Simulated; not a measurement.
# Ag2O4Cu2, PBE +U: a self-consistent calculation at fixed positions

Program: an electronic-structure code (development build), plane waves with its own PAW datasets. The cell is a known structure type with other elements put in, then strained and with its atoms displaced. It was generated, and needn't be a real material.

## Input

Lengths are in Å, energies in eV and positions fractional. Keys for the starting density, mixing and convergence are left out.

```yaml
crystal:
  lattice:
    - [1.669056, 2.905451, 0.0041]
    - [-1.669764, 2.90586, 0.000613]
    - [0.011236, 0.008769, 10.743339]
  atoms:
    - { symbol: Ag, position: [0.009349, 0.010453, 0.00276] }
    - { symbol: Ag, position: [0.977755, 0.992703, 0.507023] }
    - { symbol: O, position: [0.33552, 0.339557, 0.089233] }
    - { symbol: O, position: [0.650683, 0.669369, 0.591581] }
    - { symbol: O, position: [0.363611, 0.333831, 0.407019] }
    - { symbol: O, position: [0.633457, 0.666713, 0.919072] }
    - { symbol: Cu, position: [0.316228, 0.341463, 0.247032], spin: 1, spin_axis: [1.0, 0.0, 0.0] }
    - { symbol: Cu, position: [0.676441, 0.660723, 0.745356], spin: 1, spin_axis: [-0.5, 0.86602, 0.0] }
kpoints:
  mp_grid: { grid: [6, 6, 2], shift: [0.0, 0.0, 0.0] }
magnetization:
  noncollinear: true
  spin_orbit: false
scf:
  occupations: { method: fermi_dirac, width: 0.0347 }
hamiltonian:
  pseudopotentials: { kind: paw }
  xc: pbe
  hubbard:
    projectors: all-electron-ortho-atomic
    sites: [{ species: Cu, l: d, u_eff: 5.58 }]
basis:
  ecutwfc: 420
```

## Result

- Free energy: -30689.2958 eV per cell, -3836.1620 eV per atom (its zero depends on the PAW datasets)
- Energy extrapolated to zero smearing: -30689.2862 eV per cell
- Valence electrons: 100
- k-points at the start of the run: 72
- Spin: spinor wavefunctions, with every site's spin moment under 0.01 μB

Electrons near each atom are the smooth valence density's integral over a sphere (radii in Å: Ag 1.40, O 0.95, Cu 1.40). The spheres may overlap, only waves up to 11 Å⁻¹ are summed, and the values aren't ionic charges.

| Atom | Electrons |
|---|---|
| Ag 1 | 18.32 |
| Ag 2 | 18.22 |
| O 3 | 5.70 |
| O 4 | 5.74 |
| O 5 | 5.64 |
| O 6 | 5.62 |
| Cu 7 | 19.70 |
| Cu 8 | 19.49 |

Eigenvalues of the Hubbard occupation matrices (spin and orbital together):

- Cu 7 3d: 0.89 0.89 0.96 0.96 0.96 0.96 1.00 1.00 1.00 1.00
- Cu 8 3d: 0.89 0.89 0.96 0.97 0.97 0.97 1.00 1.00 1.00 1.00

Long-wave Fourier components of the smooth valence density, as the integral over the cell of the density times exp(-iG·r), in electrons:

| h k l | d, Å | Re | Im |
|---|---|---|---|
| 0 0 1 | 10.743 | 0.09 | 0.17 |
| 0 0 2 | 5.372 | 7.87 | -3.87 |
| 0 0 3 | 3.581 | 1.90 | 1.19 |
| 1 1 0 | 2.906 | 2.33 | 0.40 |
| 0 1 0 | 2.895 | 0.29 | 0.01 |
| 1 0 0 | 2.895 | 1.68 | 0.46 |
| 1 1 1 | 2.806 | 32.0 | -2.66 |
| 1 1 -1 | 2.804 | -31.8 | -4.36 |
| 1 0 1 | 2.797 | -32.4 | -3.80 |
| 0 1 -1 | 2.796 | 31.2 | -2.48 |
| 0 1 1 | 2.795 | -31.6 | -1.07 |
| 1 0 -1 | 2.793 | 32.8 | -3.17 |
| 0 0 4 | 2.686 | 40.5 | 0.20 |
| 1 1 2 | 2.558 | 33.0 | 0.74 |

This state isn't known to be the ground state.
